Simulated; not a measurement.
# O3CNH5, a composed functional: a self-consistent calculation at fixed positions

Program: an electronic-structure code (development build), plane waves with its own PAW datasets. The system is an isolated atom, molecule or cluster in a periodic box.

## Input

Lengths are in Å, energies in eV and positions fractional. Keys for the starting density, mixing and convergence are left out.

```yaml
crystal:
  lattice:
    - [11.265246, 0.0, 0.0]
    - [0.0, 10.317802, 0.0]
    - [0.0, 0.0, 11.114765]
  atoms:
    - { symbol: O, position: [0.529347133, 0.42019985, 0.48525865] }
    - { symbol: C, position: [0.557099957, 0.463193931, 0.605796102] }
    - { symbol: O, position: [0.660470497, 0.554214334, 0.605631986] }
    - { symbol: "N", position: [0.477329623, 0.518837779, 0.432172384] }
    - { symbol: O, position: [0.356243276, 0.506007052, 0.445234129] }
    - { symbol: H, position: [0.592403224, 0.370707173, 0.655873664] }
    - { symbol: H, position: [0.490341975, 0.513903763, 0.64442382] }
    - { symbol: H, position: [0.636318886, 0.629292827, 0.564049437] }
    - { symbol: H, position: [0.499108624, 0.516236399, 0.344126336] }
    - { symbol: H, position: [0.339529503, 0.434069751, 0.394641134] }
kpoints:
  mp_grid: { grid: [1, 1, 1], shift: [0, 0, 0] }
magnetization:
  spin_polarized: false
scf:
  occupations: { method: fermi_dirac, width: 0.0481 }
hamiltonian:
  pseudopotentials: { kind: paw }
  xc:
    exchange: pbe
    correlation: pbe
    exx: { coeff: 0.146, omega: 0.297 }
basis:
  ecutwfc: 420
```

## Result

- Free energy: -2411.4180 eV per cell, -241.1418 eV per atom (its zero depends on the PAW datasets)
- Valence electrons: 32
- k-points at the start of the run: 1
- Spin: not polarised

Electrons near each atom are the smooth valence density's integral over a sphere (radii in Å: O 0.95, C 1.06, N 1.02, H 0.66). The spheres may overlap, only waves up to 11 Å⁻¹ are summed, and the values aren't ionic charges.

| Atom | Electrons |
|---|---|
| O 1 | 6.08 |
| C 2 | 4.70 |
| O 3 | 5.93 |
| N 4 | 5.91 |
| O 5 | 6.02 |
| H 6 | 0.79 |
| H 7 | 1.00 |
| H 8 | 1.12 |
| H 9 | 0.99 |
| H 10 | 1.11 |

Long-wave Fourier components of the smooth valence density, as its integral over the cell times exp(-iG·r), in electrons:

| h k l | d, Å | Re | Im |
|---|---|---|---|
| 1 0 0 | 11.265 | -24.6 | 2.55 |
| 0 0 1 | 11.115 | -26.8 | 2.14 |
| 0 1 0 | 10.318 | -29.0 | -1.04 |
| 1 0 1 | 7.912 | 14.1 | -2.25 |
| 1 0 -1 | 7.912 | 27.3 | -0.37 |
| 1 1 0 | 7.609 | 21.4 | 0.16 |
| 1 -1 0 | 7.609 | 23.2 | -3.67 |
| 0 1 1 | 7.562 | 23.8 | -0.50 |
| 0 1 -1 | 7.562 | 24.9 | 2.72 |
| 1 1 1 | 6.279 | -12.1 | -1.28 |
| 1 1 -1 | 6.279 | -24.0 | -0.92 |
| 1 -1 1 | 6.279 | -13.4 | 3.91 |
| 1 -1 -1 | 6.279 | -25.5 | 1.13 |
| 2 0 0 | 5.633 | 9.54 | -3.29 |

This state isn't known to be the ground state.
